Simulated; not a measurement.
# O2LiTi, PBE +U with spin-orbit coupling: a self-consistent calculation at fixed positions

Program: an electronic-structure code (development build), plane waves with its own PAW datasets. The cell is a known structure type with other elements put in, at an estimated volume. It was generated, and needn't be a real material.

## Input

Lengths are in Å, energies in eV and positions fractional. Keys for the starting density, mixing and convergence are left out.

```yaml
crystal:
  lattice:
    - [2.990971, 0.0, 0.0]
    - [-1.495486, 2.590257, 0.0]
    - [0.0, -1.726835, 4.959558]
  atoms:
    - { symbol: O, position: [0.2416, 0.4832, 0.7248] }
    - { symbol: O, position: [0.7584, 0.5168, 0.2752] }
    - { symbol: Li, position: [0.0, 0.0, 0.0] }
    - { symbol: Ti, position: [0.5, 0.0, 0.5], spin: 1, spin_axis: [0.0, -0.32882, 0.94439] }
kpoints:
  mp_grid: { grid: [7, 7, 4], shift: [0.0, 0.5, 0.5] }
magnetization:
  noncollinear: true
  spin_orbit: true
scf:
  occupations: { method: fermi_dirac, width: 0.0109 }
hamiltonian:
  pseudopotentials: { kind: paw_fr }
  xc: pbe
  hubbard:
    projectors: all-electron-ortho-atomic
    sites: [{ species: Ti, l: d, u_eff: 1.28 }]
basis:
  ecutwfc: 420
```

## Result

- Free energy: -3843.5851 eV per cell, -960.8963 eV per atom (its zero depends on the PAW datasets)
- Energy extrapolated to zero smearing: -3843.5849 eV per cell
- Valence electrons: 27
- k-points at the start of the run: 56
- Spin: spinor wavefunctions
- Total spin moment of the cell: about (0.0, -0.3, 0.9) μB

Electrons near each atom are the smooth valence density's integral over a sphere (radii in Å: O 0.95, Li 1.40, Ti 1.40). The spheres may overlap, only waves up to 11 Å⁻¹ are summed, and the values aren't ionic charges. The spin moments are the program's own, under a smooth weight round each atom that overlaps its neighbours', so an atom can show some of a neighbour's spin and they needn't add up to the total.

| Atom | Electrons | Spin moment (x, y, z), μB |
|---|---|---|
| O 1 | 5.75 | 0.00, -0.04, 0.12 |
| O 2 | 5.75 | 0.00, -0.04, 0.12 |
| Li 3 | 3.06 | 0.00, -0.01, 0.01 |
| Ti 4 | 11.59 | 0.00, -0.27, 0.72 |

Eigenvalues of the Hubbard occupation matrices (spin and orbital together):

- Ti 4 3d: 0.10 0.11 0.11 0.22 0.22 0.23 0.24 0.33 0.40 0.54

Long-wave Fourier components of the smooth valence density, as its integral over the cell times exp(-iG·r), in electrons:

| h k l | d, Å | Re | Im |
|---|---|---|---|
| 0 0 1 | 4.960 | -8.97 | 0.00 |
| 1 0 0 | 2.552 | -4.20 | 0.00 |
| 1 -1 0 | 2.552 | -4.20 | 0.00 |
| 0 1 -1 | 2.552 | -4.18 | 0.00 |
| 0 0 2 | 2.480 | 0.44 | 0.00 |
| 0 1 0 | 2.446 | 0.08 | 0.00 |
| 1 0 -1 | 2.446 | 0.10 | 0.00 |
| 1 -1 1 | 2.446 | 0.10 | 0.00 |
| 1 0 1 | 2.126 | 13.2 | 0.00 |
| 1 -1 -1 | 2.126 | 13.2 | 0.00 |
| 0 1 -2 | 2.126 | 13.2 | 0.00 |
| 0 1 1 | 1.954 | -1.67 | 0.00 |
| 1 0 -2 | 1.954 | -1.71 | 0.00 |
| 1 -1 2 | 1.954 | -1.71 | 0.00 |

This state isn't known to be the ground state.
